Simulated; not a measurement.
# SmC2, r2SCAN: a self-consistent calculation at fixed positions

Program: an electronic-structure code (development build), plane waves with its own PAW datasets. The cell is a known structure type with other elements put in, at an estimated volume. It was generated, and needn't be a real material.

## Input

Lengths are in Å, energies in eV and positions fractional. Keys for the starting density, mixing and convergence are left out.

```yaml
crystal:
  lattice:
    - [0.0, 3.820157, 0.0]
    - [3.820157, 0.0, 0.0]
    - [1.910079, 1.910079, -3.192666]
  atoms:
    - { symbol: Sm, position: [0.0, 0.0, 0.0] }
    - { symbol: C, position: [0.4011, 0.4011, 0.1978] }
    - { symbol: C, position: [0.5989, 0.5989, 0.8022] }
kpoints:
  mp_grid: { grid: [6, 6, 6], shift: [0.0, 0.0, 0.5] }
magnetization:
  spin_polarized: false
scf:
  occupations: { method: fermi_dirac, width: 0.121 }
  lower_state_search: standard
hamiltonian:
  pseudopotentials: { kind: paw }
  xc: r2scan
basis:
  ecutwfc: 500
```

## Result

- Free energy: -8757.4196 eV per cell, -2919.1399 eV per atom (its zero depends on the PAW datasets)
- Energy extrapolated to zero smearing: -8757.3197 eV per cell
- Valence electrons: 24
- k-points at the start of the run: 108 (the crystal's symmetry wasn't imposed)
- Spin: not polarised

Electrons near each atom are the smooth valence density's integral over a sphere (radii in Å: Sm 1.40, C 1.06). The spheres may overlap, only waves up to 11 Å⁻¹ are summed, and the values aren't ionic charges.

| Atom | Electrons |
|---|---|
| Sm 1 | 13.66 |
| C 2 | 4.29 |
| C 3 | 4.29 |

Long-wave Fourier components of the smooth valence density, as its integral over the cell times exp(-iG·r), in electrons:

| h k l | d, Å | Re | Im |
|---|---|---|---|
| 0 1 1 | 3.278 | 5.18 | 0.00 |
| 1 0 1 | 3.278 | 5.18 | 0.00 |
| 0 1 0 | 3.278 | 5.18 | 0.00 |
| 1 0 0 | 3.278 | 5.18 | 0.00 |
| 0 0 1 | 3.193 | 10.6 | 0.00 |
| 1 -1 0 | 2.701 | 12.1 | 0.00 |
| 1 1 1 | 2.701 | 12.1 | 0.00 |
| 1 1 2 | 2.062 | 6.20 | 0.00 |
| 1 -1 1 | 2.062 | 6.20 | 0.00 |
| 1 -1 -1 | 2.062 | 6.20 | 0.00 |
| 1 1 0 | 2.062 | 6.20 | 0.00 |
| 0 2 1 | 1.910 | 6.89 | 0.00 |
| 2 0 1 | 1.910 | 6.89 | 0.00 |
| 0 1 2 | 1.859 | 4.94 | 0.00 |

This state isn't known to be the ground state.
